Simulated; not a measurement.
# O4K2F2Se2, PBE: a self-consistent calculation at fixed positions

Program: an electronic-structure code (development build), plane waves with its own PAW datasets. The cell is a known structure type with other elements put in, at an estimated volume. It was generated, and needn't be a real material.

## Input

Lengths are in Å, energies in eV and positions fractional. Keys for the starting density, mixing and convergence are left out.

```yaml
crystal:
  lattice:
    - [7.135883, 0.0, 0.0]
    - [0.0, 5.804439, 0.0]
    - [-1.453939, 0.0, 4.547573]
  atoms:
    - { symbol: O, position: [0.6891, 0.0363, 0.3323] }
    - { symbol: O, position: [0.3109, 0.5363, 0.6677] }
    - { symbol: O, position: [0.3109, 0.9637, 0.6677] }
    - { symbol: O, position: [0.6891, 0.4637, 0.3323] }
    - { symbol: K, position: [0.2894, 0.25, 0.1517] }
    - { symbol: K, position: [0.7106, 0.75, 0.8483] }
    - { symbol: F, position: [0.8814, 0.25, 0.7818] }
    - { symbol: F, position: [0.1186, 0.75, 0.2182] }
    - { symbol: Se, position: [0.8278, 0.25, 0.4245] }
    - { symbol: Se, position: [0.1722, 0.75, 0.5755] }
kpoints:
  mp_grid: { grid: [3, 3, 4], shift: [0.0, 0.0, 0.5] }
magnetization:
  spin_polarized: false
scf:
  occupations: { method: fermi_dirac, width: 0.1226 }
  lower_state_search: "off"
hamiltonian:
  pseudopotentials: { kind: paw }
  xc: pbe
basis:
  ecutwfc: 420
```

## Result

- Free energy: -17897.7199 eV per cell, -1789.7720 eV per atom (its zero depends on the PAW datasets)
- Energy extrapolated to zero smearing: -17897.7199 eV per cell
- Valence electrons: 88
- k-points at the start of the run: 12
- Spin: not polarised

Electrons near each atom are the smooth valence density's integral over a sphere (radii in Å: O 0.95, K 1.40, F 0.96, Se 1.40). The spheres may overlap, only waves up to 11 Å⁻¹ are summed, and the values aren't ionic charges.

| Atom | Electrons |
|---|---|
| O 1 | 5.90 |
| O 2 | 5.90 |
| O 3 | 5.90 |
| O 4 | 5.90 |
| K 5 | 7.81 |
| K 6 | 7.81 |
| F 7 | 6.87 |
| F 8 | 6.87 |
| Se 9 | 18.33 |
| Se 10 | 18.33 |

Long-wave Fourier components of the smooth valence density, as its integral over the cell times exp(-iG·r), in electrons:

| h k l | d, Å | Re | Im |
|---|---|---|---|
| 1 0 0 | 6.797 | 10.8 | 0.00 |
| 0 0 1 | 4.548 | -23.6 | 0.00 |
| 1 0 -1 | 4.459 | -16.0 | 0.00 |
| 1 1 0 | 4.414 | 22.6 | 0.00 |
| 1 -1 0 | 4.414 | -22.6 | 0.00 |
| 0 1 1 | 3.580 | -12.7 | 0.00 |
| 0 1 -1 | 3.580 | 12.7 | 0.00 |
| 1 1 -1 | 3.536 | -32.1 | 0.00 |
| 1 -1 -1 | 3.536 | 32.1 | 0.00 |
| 2 0 0 | 3.398 | -35.4 | 0.00 |
| 1 0 1 | 3.339 | 2.51 | 0.00 |
| 2 0 -1 | 3.235 | 21.9 | 0.00 |
| 2 1 0 | 2.933 | 30.0 | 0.00 |
| 2 -1 0 | 2.933 | -30.0 | 0.00 |

This state isn't known to be the ground state.
